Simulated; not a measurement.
# Sn6Hf10, PBE: a self-consistent calculation at fixed positions

Program: an electronic-structure code (development build), plane waves with its own PAW datasets. The cell is strained, with displaced atoms. It was generated, and needn't be a real material.

## Input

Lengths are in Å, energies in eV and positions fractional. Keys for the starting density, mixing and convergence are left out.

```yaml
crystal:
  lattice:
    - [8.304913, -0.200361, 0.162789]
    - [-4.325974, 7.068568, -0.295157]
    - [0.111499, -0.169064, 5.586223]
  atoms:
    - { symbol: Sn, position: [0.564661, 0.961765, 0.240481] }
    - { symbol: Sn, position: [0.59482, 0.61656, 0.787859] }
    - { symbol: Sn, position: [0.006067, 0.615239, 0.224801] }
    - { symbol: Sn, position: [0.390645, 0.019177, 0.74722] }
    - { symbol: Sn, position: [0.385485, 0.376858, 0.303416] }
    - { symbol: Sn, position: [0.002742, 0.395034, 0.763608] }
    - { symbol: Hf, position: [0.280463, 0.659206, 0.964946] }
    - { symbol: Hf, position: [0.649438, 0.346674, 0.50125] }
    - { symbol: Hf, position: [0.675194, 0.373161, 0.971559] }
    - { symbol: Hf, position: [0.331688, 0.686759, 0.486837] }
    - { symbol: Hf, position: [0.275376, 0.017007, 0.235783] }
    - { symbol: Hf, position: [0.245818, 0.225641, 0.702325] }
    - { symbol: Hf, position: [0.996786, 0.270937, 0.244997] }
    - { symbol: Hf, position: [0.774508, 0.995084, 0.775904] }
    - { symbol: Hf, position: [0.7505, 0.781702, 0.241385] }
    - { symbol: Hf, position: [0.987093, 0.746203, 0.761929] }
kpoints:
  mp_grid: { grid: [3, 3, 3], shift: [0.5, 0.5, 0.0] }
magnetization:
  spin_polarized: false
scf:
  occupations: { method: fermi_dirac, width: 0.0834 }
  lower_state_search: "off"
hamiltonian:
  pseudopotentials: { kind: paw }
  xc: pbe
basis:
  ecutwfc: 420
```

## Result

- Free energy: -193355.8495 eV per cell, -12084.7406 eV per atom (its zero depends on the PAW datasets)
- Energy extrapolated to zero smearing: -193355.7163 eV per cell
- Valence electrons: 344
- k-points at the start of the run: 14
- Spin: not polarised

Electrons near each atom are the smooth valence density's integral over a sphere (radii in Å: Sn 1.40, Hf 1.40). The spheres may overlap, only waves up to 11 Å⁻¹ are summed, and the values aren't ionic charges.

| Atom | Electrons |
|---|---|
| Sn 1 | 12.82 |
| Sn 2 | 12.77 |
| Sn 3 | 12.85 |
| Sn 4 | 12.81 |
| Sn 5 | 12.84 |
| Sn 6 | 12.87 |
| Hf 7 | 24.61 |
| Hf 8 | 24.34 |
| Hf 9 | 24.37 |
| Hf 10 | 24.37 |
| Hf 11 | 24.19 |
| Hf 12 | 24.14 |
| Hf 13 | 23.95 |
| Hf 14 | 23.98 |
| Hf 15 | 23.96 |
| Hf 16 | 24.04 |

Long-wave Fourier components of the smooth valence density, as its integral over the cell times exp(-iG·r), in electrons:

| h k l | d, Å | Re | Im |
|---|---|---|---|
| 1 -1 0 | 7.275 | -12.7 | -9.51 |
| 1 0 0 | 6.979 | -8.85 | -6.19 |
| 0 1 0 | 6.953 | -13.1 | 5.34 |
| 0 0 1 | 5.575 | 4.09 | 6.54 |
| 1 -1 1 | 4.569 | -1.99 | 6.50 |
| 0 1 -1 | 4.482 | -1.54 | 17.8 |
| 1 0 1 | 4.359 | 10.9 | 18.4 |
| 1 0 -1 | 4.353 | 18.1 | 6.89 |
| 1 -1 -1 | 4.295 | -17.5 | -6.29 |
| 0 1 1 | 4.229 | -2.35 | 9.02 |
| 2 -1 0 | 4.146 | 3.74 | 35.0 |
| 1 -2 0 | 4.130 | 35.3 | 18.4 |
| 1 1 0 | 3.967 | 1.35 | -1.93 |
| 2 -2 0 | 3.638 | -48.8 | -9.09 |

This state isn't known to be the ground state.
